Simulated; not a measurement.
# Cr3Al12, a composed functional: a self-consistent calculation at fixed positions

Program: an electronic-structure code (development build), plane waves with its own PAW datasets. The cell is strained, with displaced atoms. It was generated, and needn't be a real material.

## Input

Lengths are in Å, energies in eV and positions fractional. Keys for the starting density, mixing and convergence are left out.

```yaml
crystal:
  lattice:
    - [5.178285, 0.014908, -0.009665]
    - [2.563975, -8.737407, 0.028774]
    - [0.931952, 0.022061, -4.972245]
  atoms:
    - { symbol: Cr, position: [0.270294, 0.27684, 0.163095] }
    - { symbol: Cr, position: [0.562714, 0.744045, 0.130139] }
    - { symbol: Al, position: [0.244342, 0.026269, 0.013021] }
    - { symbol: Cr, position: [0.760622, 0.004422, 0.880708] }
    - { symbol: Al, position: [0.666556, 0.9852, 0.344459] }
    - { symbol: Al, position: [0.831615, 0.235094, 0.066404] }
    - { symbol: Al, position: [0.048636, 0.755479, 0.124003] }
    - { symbol: Al, position: [0.458618, 0.250337, 0.678315] }
    - { symbol: Al, position: [0.72886, 0.766958, 0.750049] }
    - { symbol: Al, position: [0.038446, 0.116755, 0.513723] }
    - { symbol: Al, position: [0.168773, 0.857311, 0.555966] }
    - { symbol: Al, position: [0.874485, 0.476054, 0.396694] }
    - { symbol: Al, position: [0.294004, 0.528056, 0.431477] }
    - { symbol: Al, position: [0.947251, 0.491946, 0.934433] }
    - { symbol: Al, position: [0.429409, 0.488361, 0.977129] }
kpoints:
  mp_grid: { grid: [4, 2, 4], shift: [0.0, 0.5, 0.0] }
magnetization:
  spin_polarized: false
scf:
  occupations: { method: fermi_dirac }
  lower_state_search: "off"
hamiltonian:
  pseudopotentials: { kind: paw }
  xc: { exchange: r2scan, correlation: pbe }
basis:
  ecutwfc: 500
```

## Result

- Free energy: -16627.4687 eV per cell, -1108.4979 eV per atom (its zero depends on the PAW datasets)
- Energy extrapolated to zero smearing: -16627.3746 eV per cell
- Valence electrons: 78
- k-points at the start of the run: 16
- Spin: not polarised

Electrons near each atom are the smooth valence density's integral over a sphere (radii in Å: Cr 1.40, Al 1.40). The spheres may overlap, only waves up to 11 Å⁻¹ are summed, and the values aren't ionic charges.

| Atom | Electrons |
|---|---|
| Cr 1 | 13.77 |
| Cr 2 | 13.73 |
| Al 3 | 2.38 |
| Cr 4 | 13.85 |
| Al 5 | 2.32 |
| Al 6 | 2.42 |
| Al 7 | 2.36 |
| Al 8 | 2.19 |
| Al 9 | 2.86 |
| Al 10 | 2.42 |
| Al 11 | 2.35 |
| Al 12 | 2.33 |
| Al 13 | 2.36 |
| Al 14 | 2.52 |
| Al 15 | 2.53 |

Long-wave Fourier components of the smooth valence density, as its integral over the cell times exp(-iG·r), in electrons:

| h k l | d, Å | Re | Im |
|---|---|---|---|
| 0 1 0 | 8.745 | 9.60 | -0.35 |
| 0 0 1 | 4.970 | 23.2 | -11.1 |
| 1 0 0 | 4.891 | -8.75 | 4.18 |
| 1 1 0 | 4.880 | -13.5 | 5.04 |
| 0 2 0 | 4.372 | -8.32 | 2.51 |
| 0 1 -1 | 4.336 | 6.71 | -8.21 |
| 0 1 1 | 4.307 | 4.64 | 11.1 |
| 1 0 1 | 3.852 | -20.4 | 13.4 |
| 1 -1 0 | 3.841 | 15.7 | 20.1 |
| 1 1 1 | 3.837 | -19.1 | 13.2 |
| 1 2 0 | 3.825 | 15.8 | 15.0 |
| 0 2 -1 | 3.296 | -7.23 | -19.9 |
| 1 -1 1 | 3.279 | 9.09 | 3.24 |
| 0 2 1 | 3.270 | -2.40 | 21.2 |

This state isn't known to be the ground state.
